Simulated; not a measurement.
# YBaFe2O5, LDA: a self-consistent calculation at fixed positions

Program: an electronic-structure code (development build), plane waves with its own PAW datasets. The cell is disordered. It was generated, and needn't be a real material.

## Input

Lengths are in Å, energies in eV and positions fractional. Keys for the starting density, mixing and convergence are left out.

```yaml
crystal:
  lattice:
    - [5.123777, 0.629928, 0.453311]
    - [0.646889, 4.635737, 1.37709]
    - [-0.260075, 0.515665, 5.163134]
  atoms:
    - { symbol: "Y", position: [0.121175, 0.615633, 0.834787] }
    - { symbol: Ba, position: [0.579652, 0.67249, 0.194801] }
    - { symbol: Fe, position: [0.636042, 0.169169, 0.709782] }
    - { symbol: Fe, position: [0.869278, 0.030922, 0.338809] }
    - { symbol: O, position: [0.479677, 0.886348, 0.576657] }
    - { symbol: O, position: [0.219952, 0.127993, 0.37186] }
    - { symbol: O, position: [0.695431, 0.554838, 0.744271] }
    - { symbol: O, position: [0.92146, 0.211957, 0.930189] }
    - { symbol: O, position: [0.240621, 0.177408, 0.705175] }
kpoints:
  mp_grid: { grid: [4, 4, 4], shift: [0.0, 0.0, 0.0] }
magnetization:
  spin_polarized: false
scf:
  occupations: { method: fermi_dirac }
  lower_state_search: "off"
hamiltonian:
  pseudopotentials: { kind: paw }
  xc: lda
basis:
  ecutwfc: 420
```

## Result

- Free energy: -21130.1349 eV per cell, -2347.7928 eV per atom (its zero depends on the PAW datasets)
- Energy extrapolated to zero smearing: -21129.9929 eV per cell
- Valence electrons: 83
- k-points at the start of the run: 36
- Spin: not polarised

Electrons near each atom are the smooth valence density's integral over a sphere (radii in Å: Y 1.40, Ba 1.40, Fe 1.40, O 0.95). The spheres may overlap, only waves up to 11 Å⁻¹ are summed, and the values aren't ionic charges.

| Atom | Electrons |
|---|---|
| Y 1 | 8.91 |
| Ba 2 | 7.56 |
| Fe 3 | 16.05 |
| Fe 4 | 15.80 |
| O 5 | 5.62 |
| O 6 | 5.49 |
| O 7 | 5.63 |
| O 8 | 5.56 |
| O 9 | 5.50 |

Long-wave Fourier components of the smooth valence density, as the integral over the cell of the density times exp(-iG·r), in electrons:

| h k l | d, Å | Re | Im |
|---|---|---|---|
| 1 0 0 | 4.980 | -0.51 | 14.7 |
| 0 0 1 | 4.823 | -9.99 | 13.7 |
| 0 1 0 | 4.365 | 17.8 | -12.8 |
| 0 1 1 | 4.068 | -6.95 | -5.22 |
| 1 1 0 | 3.842 | 6.98 | 2.51 |
| 1 0 -1 | 3.566 | 5.28 | 8.15 |
| 1 1 1 | 3.528 | -5.36 | -8.85 |
| 1 0 1 | 3.371 | 5.75 | -11.5 |
| 1 -1 0 | 2.913 | -1.63 | 8.40 |
| 1 -1 -1 | 2.873 | -15.5 | 20.5 |
| 0 1 -1 | 2.768 | -20.8 | 11.0 |
| 1 1 -1 | 2.662 | 6.10 | 4.30 |
| 0 1 2 | 2.545 | -0.05 | 11.5 |
| 2 0 0 | 2.490 | -5.17 | -6.15 |

This state isn't known to be the ground state. Spin polarisation was switched off, and a magnetic state may lie much lower.
